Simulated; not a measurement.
# AuF5, a composed functional: a self-consistent calculation at fixed positions

Program: an electronic-structure code (development build), plane waves with its own PAW datasets. The cell is a known structure type with other elements put in, then strained and with its atoms displaced. It was generated, and needn't be a real material.

## Input

Lengths are in Å, energies in eV and positions fractional. Keys for the starting density, mixing and convergence are left out.

```yaml
crystal:
  lattice:
    - [0.048347, 0.116584, 3.976573]
    - [3.016589, -2.830333, 1.936262]
    - [3.045973, 2.908064, -1.862542]
  atoms:
    - { symbol: Au, position: [0.006378, 0.999634, 0.019096] }
    - { symbol: F, position: [0.506068, 0.001152, 0.01294] }
    - { symbol: F, position: [0.113422, 0.180716, 0.390271] }
    - { symbol: F, position: [0.295541, 0.611116, 0.183693] }
    - { symbol: F, position: [0.886879, 0.798123, 0.596999] }
    - { symbol: F, position: [0.724002, 0.368439, 0.80225] }
kpoints:
  mp_grid: { grid: [5, 4, 4], shift: [0.0, 0.5, 0.5] }
magnetization:
  spin_polarized: false
scf:
  occupations: { method: fermi_dirac }
  lower_state_search: "off"
hamiltonian:
  pseudopotentials: { kind: paw }
  xc: { exchange: { rpw86: 0.62, slater: 0.38 }, correlation: pbe }
basis:
  ecutwfc: 420
```

## Result

- Free energy: -17062.4674 eV per cell, -2843.7446 eV per atom (its zero depends on the PAW datasets)
- Energy extrapolated to zero smearing: -17062.3946 eV per cell
- Valence electrons: 54
- k-points at the start of the run: 40
- Spin: not polarised

Electrons near each atom are the smooth valence density's integral over a sphere (radii in Å: Au 1.40, F 0.96). The spheres may overlap, only waves up to 11 Å⁻¹ are summed, and the values aren't ionic charges.

| Atom | Electrons |
|---|---|
| Au 1 | 19.36 |
| F 2 | 6.69 |
| F 3 | 6.72 |
| F 4 | 6.79 |
| F 5 | 6.58 |
| F 6 | 6.76 |

Long-wave Fourier components of the smooth valence density, as the integral over the cell of the density times exp(-iG·r), in electrons:

| h k l | d, Å | Re | Im |
|---|---|---|---|
| 0 0 1 | 4.261 | 14.8 | -2.34 |
| 0 1 0 | 4.156 | 15.6 | -0.25 |
| 1 0 0 | 3.379 | 12.8 | -0.11 |
| 1 1 0 | 3.357 | 12.3 | -0.40 |
| 1 0 -1 | 3.286 | 13.4 | -0.19 |
| 1 1 -1 | 3.198 | 13.3 | 1.09 |
| 0 1 1 | 3.030 | 11.6 | -2.37 |
| 0 1 -1 | 2.923 | 9.53 | 1.62 |
| 1 1 1 | 2.295 | 8.62 | -0.74 |
| 1 0 1 | 2.278 | -13.8 | -1.03 |
| 1 -1 0 | 2.224 | 7.02 | -0.14 |
| 1 -1 -1 | 2.218 | -13.2 | 2.80 |
| 1 2 0 | 2.205 | -13.3 | -1.78 |
| 1 0 -2 | 2.194 | 6.96 | 0.32 |

This state isn't known to be the ground state.
